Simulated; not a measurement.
# Na4Mg2Pb2, r2SCAN: a self-consistent calculation at fixed positions

Program: an electronic-structure code (development build), plane waves with its own PAW datasets. The cell matches entry 4338303 of the Crystallography Open Database, at 1.004 times its volume per atom.

## Input

Lengths are in Å, energies in eV and positions fractional. Keys for the starting density, mixing and convergence are left out.

```yaml
crystal:
  lattice:
    - [5.116161, 0.0, 0.0]
    - [-2.55808, 4.430725, 0.0]
    - [0.0, 0.0, 10.183262]
  atoms:
    - { symbol: Na, position: [0.3333, 0.6667, 0.5808] }
    - { symbol: Na, position: [0.6666, 0.3333, 0.0808] }
    - { symbol: Na, position: [0.3333, 0.6667, 0.9192] }
    - { symbol: Na, position: [0.6667, 0.3334, 0.4192] }
    - { symbol: Mg, position: [0.0, 0.0, 0.25] }
    - { symbol: Mg, position: [0.0, 0.0, 0.75] }
    - { symbol: Pb, position: [0.3333, 0.6667, 0.25] }
    - { symbol: Pb, position: [0.6666, 0.3333, 0.75] }
kpoints:
  mp_grid: { grid: [4, 4, 2], shift: [0.0, 0.0, 0.0] }
magnetization:
  spin_polarized: false
scf:
  occupations: { method: fermi_dirac, width: 0.0115 }
  lower_state_search: "off"
hamiltonian:
  pseudopotentials: { kind: paw }
  xc: r2scan
basis:
  ecutwfc: 500
```

## Result

- Free energy: -33650.7667 eV per cell, -4206.3458 eV per atom (its zero depends on the PAW datasets)
- Energy extrapolated to zero smearing: -33650.7659 eV per cell
- Valence electrons: 84
- k-points at the start of the run: 20
- Spin: not polarised

Electrons near each atom are the smooth valence density's integral over a sphere (radii in Å: Na 1.40, Mg 1.40, Pb 1.40). The spheres may overlap, only waves up to 11 Å⁻¹ are summed, and the values aren't ionic charges.

| Atom | Electrons |
|---|---|
| Na 1 | 8.23 |
| Na 2 | 8.23 |
| Na 3 | 8.23 |
| Na 4 | 8.23 |
| Mg 5 | 8.80 |
| Mg 6 | 8.80 |
| Pb 7 | 12.18 |
| Pb 8 | 12.18 |

Long-wave Fourier components of the smooth valence density, as its integral over the cell times exp(-iG·r), in electrons:

| h k l | d, Å | Re | Im |
|---|---|---|---|
| 0 0 2 | 5.092 | -23.0 | 0.00 |
| 1 0 0 | 4.431 | -9.22 | -0.01 |
| 1 -1 0 | 4.431 | -9.22 | -0.01 |
| 0 1 0 | 4.431 | -9.21 | 0.00 |
| 1 0 1 | 4.063 | -4.64 | -0.01 |
| 1 0 -1 | 4.063 | 4.64 | 0.00 |
| 1 -1 1 | 4.063 | 4.64 | 0.00 |
| 1 -1 -1 | 4.063 | -4.64 | 0.00 |
| 0 1 1 | 4.063 | 4.65 | 0.00 |
| 0 1 -1 | 4.063 | -4.64 | 0.00 |
| 1 0 2 | 3.342 | -13.7 | 0.00 |
| 1 0 -2 | 3.342 | -13.7 | 0.00 |
| 1 -1 2 | 3.342 | -13.7 | 0.00 |
| 1 -1 -2 | 3.342 | -13.7 | 0.00 |

This state isn't known to be the ground state.
